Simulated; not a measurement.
# Si8Li4Tm4, PBE: a self-consistent calculation at fixed positions

Program: an electronic-structure code (development build), plane waves with its own PAW datasets. The cell is disordered. It was generated, and needn't be a real material.

## Input

Lengths are in Å, energies in eV and positions fractional. Keys for the starting density, mixing and convergence are left out.

```yaml
crystal:
  lattice:
    - [8.458325, 0.34219, 0.125627]
    - [-0.070527, 5.317717, -0.249524]
    - [0.253368, -1.08276, 7.804327]
  atoms:
    - { symbol: Si, position: [0.343422, 0.271969, 9.4e-05] }
    - { symbol: Si, position: [0.179088, 0.269454, 0.734579] }
    - { symbol: Si, position: [0.739247, 0.529653, 0.680568] }
    - { symbol: Si, position: [0.121373, 0.579751, 0.00212] }
    - { symbol: Li, position: [0.59998, 0.035564, 0.643198] }
    - { symbol: Li, position: [0.207455, 0.794262, 0.748992] }
    - { symbol: Li, position: [0.033264, 0.937955, 0.253888] }
    - { symbol: Li, position: [0.753666, 0.232861, 0.917859] }
    - { symbol: Si, position: [0.959097, 0.022673, 0.604077] }
    - { symbol: Si, position: [0.419154, 0.446966, 0.625483] }
    - { symbol: Si, position: [0.916974, 0.810285, 0.863735] }
    - { symbol: Si, position: [0.859988, 0.570999, 0.148278] }
    - { symbol: Tm, position: [0.031996, 0.480678, 0.45322] }
    - { symbol: Tm, position: [0.358772, 0.829224, 0.382487] }
    - { symbol: Tm, position: [0.633262, 0.276961, 0.317685] }
    - { symbol: Tm, position: [0.503786, 0.760234, 0.958502] }
kpoints:
  mp_grid: { grid: [2, 4, 3], shift: [0.0, 0.5, 0.0] }
magnetization:
  spin_polarized: false
scf:
  occupations: { method: fermi_dirac }
  lower_state_search: "off"
hamiltonian:
  pseudopotentials: { kind: paw }
  xc: pbe
basis:
  ecutwfc: 420
```

## Result

- Free energy: -57550.6836 eV per cell, -3596.9177 eV per atom (its zero depends on the PAW datasets)
- Energy extrapolated to zero smearing: -57549.9094 eV per cell
- Valence electrons: 136
- k-points at the start of the run: 12
- Spin: not polarised

Electrons near each atom are the smooth valence density's integral over a sphere (radii in Å: Si 1.40, Li 1.40, Tm 1.40). The spheres may overlap, only waves up to 11 Å⁻¹ are summed, and the values aren't ionic charges.

| Atom | Electrons |
|---|---|
| Si 1 | 3.11 |
| Si 2 | 3.39 |
| Si 3 | 3.17 |
| Si 4 | 3.40 |
| Li 5 | 2.66 |
| Li 6 | 3.02 |
| Li 7 | 2.78 |
| Li 8 | 2.78 |
| Si 9 | 3.20 |
| Si 10 | 3.22 |
| Si 11 | 3.22 |
| Si 12 | 3.17 |
| Tm 13 | 20.91 |
| Tm 14 | 20.83 |
| Tm 15 | 20.84 |
| Tm 16 | 20.87 |

Long-wave Fourier components of the smooth valence density, as its integral over the cell times exp(-iG·r), in electrons:

| h k l | d, Å | Re | Im |
|---|---|---|---|
| 1 0 0 | 8.454 | -19.9 | -4.66 |
| 0 0 1 | 7.740 | -19.7 | -20.5 |
| 1 0 1 | 5.847 | -17.0 | 16.3 |
| 1 0 -1 | 5.580 | -22.0 | 0.46 |
| 0 1 0 | 5.230 | -13.9 | 14.4 |
| 0 1 -1 | 4.762 | 19.8 | 13.2 |
| 1 1 0 | 4.518 | 4.56 | -18.5 |
| 1 -1 0 | 4.380 | -45.0 | 8.24 |
| 2 0 0 | 4.227 | 27.9 | -7.55 |
| 1 1 -1 | 4.154 | 0.61 | 4.69 |
| 1 -1 1 | 4.144 | 14.9 | 40.3 |
| 0 1 1 | 4.003 | 1.07 | 17.6 |
| 0 0 2 | 3.870 | 17.1 | 44.3 |
| 2 0 1 | 3.785 | -2.82 | 1.48 |

This state isn't known to be the ground state.
